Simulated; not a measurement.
# Cr2Se2, a composed functional: a self-consistent calculation at fixed positions

Program: an electronic-structure code (development build), plane waves with its own PAW datasets. The cell is a known structure type with other elements put in, at an estimated volume. It was generated, and needn't be a real material.

## Input

Lengths are in Å, energies in eV and positions fractional. Keys for the starting density, mixing and convergence are left out.

```yaml
crystal:
  lattice:
    - [1.99271, 3.07969, 0.0]
    - [1.99271, -3.07969, 0.0]
    - [1.275376, 0.0, -6.213161]
  atoms:
    - { symbol: Cr, position: [0.0, 0.0, 0.0], spin: 3.0 }
    - { symbol: Cr, position: [0.0, 0.0, 0.5], spin: -3.0 }
    - { symbol: Se, position: [0.32, 0.68, 0.75] }
    - { symbol: Se, position: [0.68, 0.32, 0.25] }
kpoints:
  mp_grid: { grid: [6, 6, 3], shift: [0, 0, 0] }
magnetization:
  spin_polarized: true
scf:
  occupations: { method: fermi_dirac }
hamiltonian:
  pseudopotentials: { kind: paw }
  xc:
    exchange: pbe
    correlation: pbe
    exx: { coeff: 0.196, omega: 0.107 }
basis:
  ecutwfc: 420
```

## Result

- Free energy: -17696.9124 eV per cell, -4424.2281 eV per atom (its zero depends on the PAW datasets)
- Energy extrapolated to zero smearing: -17696.9123 eV per cell
- Valence electrons: 60
- k-points at the start of the run: 56
- Spin: collinear
- Total spin moment of the cell: about 0.0 μB

Electrons near each atom are the smooth valence density's integral over a sphere (radii in Å: Cr 1.40, Se 1.40). The spheres may overlap, only waves up to 11 Å⁻¹ are summed, and the values aren't ionic charges. The spin moments are the program's own, from other spheres that don't overlap.

| Atom | Electrons | Spin moment, μB |
|---|---|---|
| Cr 1 | 13.11 | 3.44 |
| Cr 2 | 13.11 | -3.44 |
| Se 3 | 15.26 | 0.00 |
| Se 4 | 15.26 | 0.00 |

Long-wave Fourier components of the smooth valence density, as the integral over the cell of the density times exp(-iG·r), in electrons:

| h k l | d, Å | Re | Im |
|---|---|---|---|
| 0 1 0 | 3.297 | 10.0 | 0.00 |
| 1 0 0 | 3.297 | 10.0 | 0.00 |
| 0 1 1 | 3.142 | -20.3 | 0.00 |
| 1 0 1 | 3.142 | 20.3 | 0.00 |
| 0 0 2 | 3.107 | -3.21 | 0.00 |
| 1 -1 0 | 3.080 | 4.89 | 0.00 |
| 1 -1 1 | 2.759 | -15.9 | 0.00 |
| 1 -1 -1 | 2.759 | 15.9 | 0.00 |
| 0 1 -1 | 2.727 | 18.5 | 0.00 |
| 1 0 -1 | 2.727 | -18.5 | 0.00 |
| 0 1 2 | 2.481 | 24.4 | 0.00 |
| 1 0 2 | 2.481 | 24.4 | 0.00 |
| 1 -1 2 | 2.187 | 25.4 | 0.00 |
| 1 -1 -2 | 2.187 | 25.4 | 0.00 |

This state isn't known to be the ground state.
